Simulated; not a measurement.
# Sc2Ga2, r2SCAN: a self-consistent calculation at fixed positions

Program: an electronic-structure code (development build), plane waves with its own PAW datasets. The cell is strained, with displaced atoms. It was generated, and needn't be a real material.

## Input

Lengths are in Å, energies in eV and positions fractional. Keys for the starting density, mixing and convergence are left out.

```yaml
crystal:
  lattice:
    - [4.056047, 0.028047, 0.05791]
    - [1.992441, -4.858917, -0.061429]
    - [-0.056082, -0.068995, -3.932448]
  atoms:
    - { symbol: Sc, position: [0.202517, 0.695564, 0.76507] }
    - { symbol: Sc, position: [0.815267, 0.277125, 0.260565] }
    - { symbol: Ga, position: [0.442516, 0.169159, 0.780827] }
    - { symbol: Ga, position: [0.605071, 0.762002, 0.239818] }
kpoints:
  mp_grid: { grid: [5, 4, 5], shift: [0.5, 0.5, 0.0] }
magnetization:
  spin_polarized: false
scf:
  occupations: { method: fermi_dirac }
  lower_state_search: "off"
hamiltonian:
  pseudopotentials: { kind: paw }
  xc: r2scan
basis:
  ecutwfc: 500
```

## Result

- Free energy: -11863.1247 eV per cell, -2965.7812 eV per atom (its zero depends on the PAW datasets)
- Energy extrapolated to zero smearing: -11863.0775 eV per cell
- Valence electrons: 48
- k-points at the start of the run: 50
- Spin: not polarised

Electrons near each atom are the smooth valence density's integral over a sphere (radii in Å: Sc 1.40, Ga 1.40). The spheres may overlap, only waves up to 11 Å⁻¹ are summed, and the values aren't ionic charges.

| Atom | Electrons |
|---|---|
| Sc 1 | 9.58 |
| Sc 2 | 9.62 |
| Ga 3 | 12.26 |
| Ga 4 | 12.34 |

Long-wave Fourier components of the smooth valence density, as its integral over the cell times exp(-iG·r), in electrons:

| h k l | d, Å | Re | Im |
|---|---|---|---|
| 0 1 0 | 4.870 | 1.85 | 1.00 |
| 0 0 1 | 3.929 | 2.92 | -0.19 |
| 1 0 0 | 3.761 | -12.5 | 2.39 |
| 1 1 0 | 3.725 | -2.37 | -0.63 |
| 0 1 1 | 3.113 | 5.67 | 2.74 |
| 0 1 -1 | 3.006 | -4.15 | -2.66 |
| 1 0 -1 | 2.773 | -21.3 | 0.61 |
| 1 1 -1 | 2.720 | 16.9 | 2.09 |
| 1 1 1 | 2.687 | -19.7 | 0.29 |
| 1 0 1 | 2.664 | 16.6 | -2.79 |
| 1 -1 0 | 2.551 | -7.23 | 0.21 |
| 1 2 0 | 2.518 | -0.81 | 1.17 |
| 0 2 0 | 2.435 | -21.0 | -7.19 |
| 1 -1 -1 | 2.186 | -14.2 | 4.17 |

This state isn't known to be the ground state.
